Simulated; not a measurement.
# HgO2CaCl2, r2SCAN0: a self-consistent calculation at fixed positions

Program: an electronic-structure code (development build), plane waves with its own PAW datasets. The cell is a crystal's, with a point defect. It was generated, and needn't be a real material.

## Input

Lengths are in Å, energies in eV and positions fractional. Keys for the starting density, mixing and convergence are left out.

```yaml
crystal:
  lattice:
    - [-0.019931, 3.963675, -0.005016]
    - [3.958894, -0.019931, 0.013256]
    - [1.943808, 1.981586, -7.620541]
  atoms:
    - { symbol: Hg, position: [0.975197, 0.041544, 0.969977] }
    - { symbol: O, position: [0.457186, 0.978838, 0.010756] }
    - { symbol: O, position: [0.980205, 0.478271, 0.009623] }
    - { symbol: Ca, position: [0.414789, 0.392542, 0.222426] }
    - { symbol: Cl, position: [0.263788, 0.173108, 0.589092] }
    - { symbol: Cl, position: [0.88203, 0.820197, 0.355214] }
kpoints:
  mp_grid: { grid: [3, 3, 1], shift: [0, 0, 0] }
magnetization:
  spin_polarized: false
scf:
  occupations: { method: fermi_dirac }
hamiltonian:
  pseudopotentials: { kind: paw }
  xc: r2scan0
total_charge: 1
basis:
  ecutwfc: 500
```

## Result

The hybrid ran on the mesh above. Its free energy and density were then corrected to a 5×5×3 mesh, by adding the change that an r2SCAN run showed between the two meshes.

- Free energy: -18952.7580 eV per cell, -3158.7930 eV per atom (its zero depends on the PAW datasets)
- Valence electrons: 55
- k-points at the start of the run: 5
- Spin: not polarised

Electrons near each atom are the smooth valence density's integral over a sphere (radii in Å: Hg 1.40, O 0.95, Ca 1.40, Cl 1.28). The spheres may overlap, only waves up to 11 Å⁻¹ are summed, and the values aren't ionic charges.

| Atom | Electrons |
|---|---|
| Hg 1 | 18.92 |
| O 2 | 5.62 |
| O 3 | 5.70 |
| Ca 4 | 8.31 |
| Cl 5 | 5.88 |
| Cl 6 | 6.07 |

Long-wave Fourier components of the smooth valence density, as its integral over the cell times exp(-iG·r), in electrons:

| h k l | d, Å | Re | Im |
|---|---|---|---|
| 0 0 1 | 7.625 | 21.7 | -7.51 |
| 1 0 1 | 3.838 | 12.4 | 8.25 |
| 0 1 0 | 3.838 | 12.8 | -7.70 |
| 1 0 0 | 3.834 | 11.6 | -3.28 |
| 0 1 1 | 3.825 | 11.7 | 3.62 |
| 0 0 2 | 3.812 | 18.0 | 2.05 |
| 0 1 -1 | 3.133 | 7.56 | -9.50 |
| 1 0 2 | 3.129 | 8.17 | 11.0 |
| 1 0 -1 | 3.122 | 9.59 | -2.52 |
| 0 1 2 | 3.113 | 9.75 | 4.03 |
| 1 -1 0 | 2.815 | 12.9 | 0.69 |
| 1 1 1 | 2.787 | 14.5 | -3.86 |
| 1 -1 1 | 2.647 | -2.47 | 2.40 |
| 1 -1 -1 | 2.635 | 0.81 | 8.99 |

This state isn't known to be the ground state.
